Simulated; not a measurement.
# Sr2H2I2, a composed functional: a self-consistent calculation at fixed positions

Program: an electronic-structure code (development build), plane waves with its own PAW datasets. The cell matches entry 9009184 of the Crystallography Open Database, at 1.016 times its volume per atom.

## Input

Lengths are in Å, energies in eV and positions fractional. Keys for the starting density, mixing and convergence are left out.

```yaml
crystal:
  lattice:
    - [4.394566, 0.0, 0.0]
    - [0.0, 4.394566, 0.0]
    - [0.0, 0.0, 8.495558]
  atoms:
    - { symbol: Sr, position: [0.0, 0.5, 0.2] }
    - { symbol: Sr, position: [0.5, 0.0, 0.8] }
    - { symbol: H, position: [0.0, 0.0, 0.0] }
    - { symbol: H, position: [0.5, 0.5, 0.0] }
    - { symbol: I, position: [0.0, 0.5, 0.7] }
    - { symbol: I, position: [0.5, 0.0, 0.3] }
kpoints:
  mp_grid: { grid: [3, 3, 1], shift: [0, 0, 0] }
magnetization:
  spin_polarized: false
scf:
  occupations: { method: fermi_dirac }
hamiltonian:
  pseudopotentials: { kind: paw }
  xc:
    exchange: pbe
    correlation: pbe
    exx: [{ coeff: 0.365, omega: 0.768 }, { coeff: 0.07 }]
basis:
  ecutwfc: 420
```

## Result

The hybrid ran on the mesh above. Its free energy and density were then corrected to a 4×4×2 mesh, by adding the change that a PBE run showed between the two meshes.

- Free energy: -22171.2957 eV per cell, -3695.2159 eV per atom (its zero depends on the PAW datasets)
- Valence electrons: 56
- k-points at the start of the run: 3
- Spin: not polarised

Electrons near each atom are the smooth valence density's integral over a sphere (radii in Å: Sr 1.40, H 0.66, I 1.40). The spheres may overlap, only waves up to 11 Å⁻¹ are summed, and the values aren't ionic charges.

| Atom | Electrons |
|---|---|
| Sr 1 | 7.97 |
| Sr 2 | 7.97 |
| H 3 | 0.60 |
| H 4 | 0.60 |
| I 5 | 15.20 |
| I 6 | 15.20 |

Long-wave Fourier components of the smooth valence density, as its integral over the cell times exp(-iG·r), in electrons:

| h k l | d, Å | Re | Im |
|---|---|---|---|
| 0 0 1 | 8.496 | -2.21 | 0.00 |
| 0 0 2 | 4.248 | -29.1 | 0.00 |
| 0 1 1 | 3.903 | 0.00 | -12.1 |
| 0 1 -1 | 3.903 | 0.00 | 12.1 |
| 1 0 1 | 3.903 | 0.00 | 12.1 |
| 1 0 -1 | 3.903 | 0.00 | -12.1 |
| 1 1 0 | 3.107 | -28.8 | 0.00 |
| 1 -1 0 | 3.107 | -28.8 | 0.00 |
| 0 1 2 | 3.054 | 0.00 | 17.7 |
| 0 1 -2 | 3.054 | 0.00 | -17.7 |
| 1 0 2 | 3.054 | 0.00 | -17.7 |
| 1 0 -2 | 3.054 | 0.00 | 17.7 |
| 1 1 1 | 2.918 | 4.93 | 0.00 |
| 1 1 -1 | 2.918 | 4.93 | 0.00 |

This state isn't known to be the ground state.
